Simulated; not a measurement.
# Pb2NAl2, PBE: a self-consistent calculation at fixed positions

Program: an electronic-structure code (development build), plane waves with its own PAW datasets. The cell is disordered. It was generated, and needn't be a real material.

## Input

Lengths are in Å, energies in eV and positions fractional. Keys for the starting density, mixing and convergence are left out.

```yaml
crystal:
  lattice:
    - [5.11633, -0.599302, -0.480601]
    - [-0.44028, 4.989697, -0.521376]
    - [0.46059, -0.358813, 3.979244]
  atoms:
    - { symbol: Pb, position: [0.498025, 0.916173, 0.547151] }
    - { symbol: Pb, position: [0.981969, 0.797856, 0.924647] }
    - { symbol: "N", position: [0.018018, 0.308626, 0.636626] }
    - { symbol: Al, position: [0.765775, 0.288219, 0.138421] }
    - { symbol: Al, position: [0.282938, 0.381777, 0.152882] }
kpoints:
  mp_grid: { grid: [4, 4, 5], shift: [0.0, 0.0, 0.5] }
magnetization:
  spin_polarized: false
scf:
  occupations: { method: methfessel_paxton, width: 0.016 }
  lower_state_search: "off"
hamiltonian:
  pseudopotentials: { kind: paw }
  xc: pbe
basis:
  ecutwfc: 420
```

## Result

- Free energy: -25268.8027 eV per cell, -5053.7605 eV per atom (its zero depends on the PAW datasets)
- Energy extrapolated to zero smearing: -25268.8027 eV per cell
- Valence electrons: 39
- k-points at the start of the run: 42
- Spin: not polarised

Electrons near each atom are the smooth valence density's integral over a sphere (radii in Å: Pb 1.40, N 1.02, Al 1.40). The spheres may overlap, only waves up to 11 Å⁻¹ are summed, and the values aren't ionic charges.

| Atom | Electrons |
|---|---|
| Pb 1 | 12.08 |
| Pb 2 | 12.08 |
| N 3 | 4.52 |
| Al 4 | 2.09 |
| Al 5 | 1.96 |

Long-wave Fourier components of the smooth valence density, as its integral over the cell times exp(-iG·r), in electrons:

| h k l | d, Å | Re | Im |
|---|---|---|---|
| 1 0 0 | 5.078 | 4.10 | 0.64 |
| 0 1 0 | 4.844 | 9.29 | 8.90 |
| 0 0 1 | 3.940 | -1.89 | 8.34 |
| 1 -1 0 | 3.892 | -5.58 | 0.35 |
| 0 1 -1 | 3.405 | -1.05 | 1.74 |
| 1 1 0 | 3.215 | -6.71 | 0.93 |
| 1 0 -1 | 3.123 | 12.0 | -2.76 |
| 1 0 1 | 3.102 | 11.8 | 5.16 |
| 1 -1 1 | 3.010 | 9.11 | -12.8 |
| 0 1 1 | 2.797 | -5.47 | 6.29 |
| 1 1 -1 | 2.676 | 7.24 | 13.0 |
| 1 -1 -1 | 2.577 | 8.26 | -8.93 |
| 2 0 0 | 2.539 | 14.8 | 0.91 |
| 2 -1 0 | 2.447 | 7.71 | -5.18 |

This state isn't known to be the ground state.
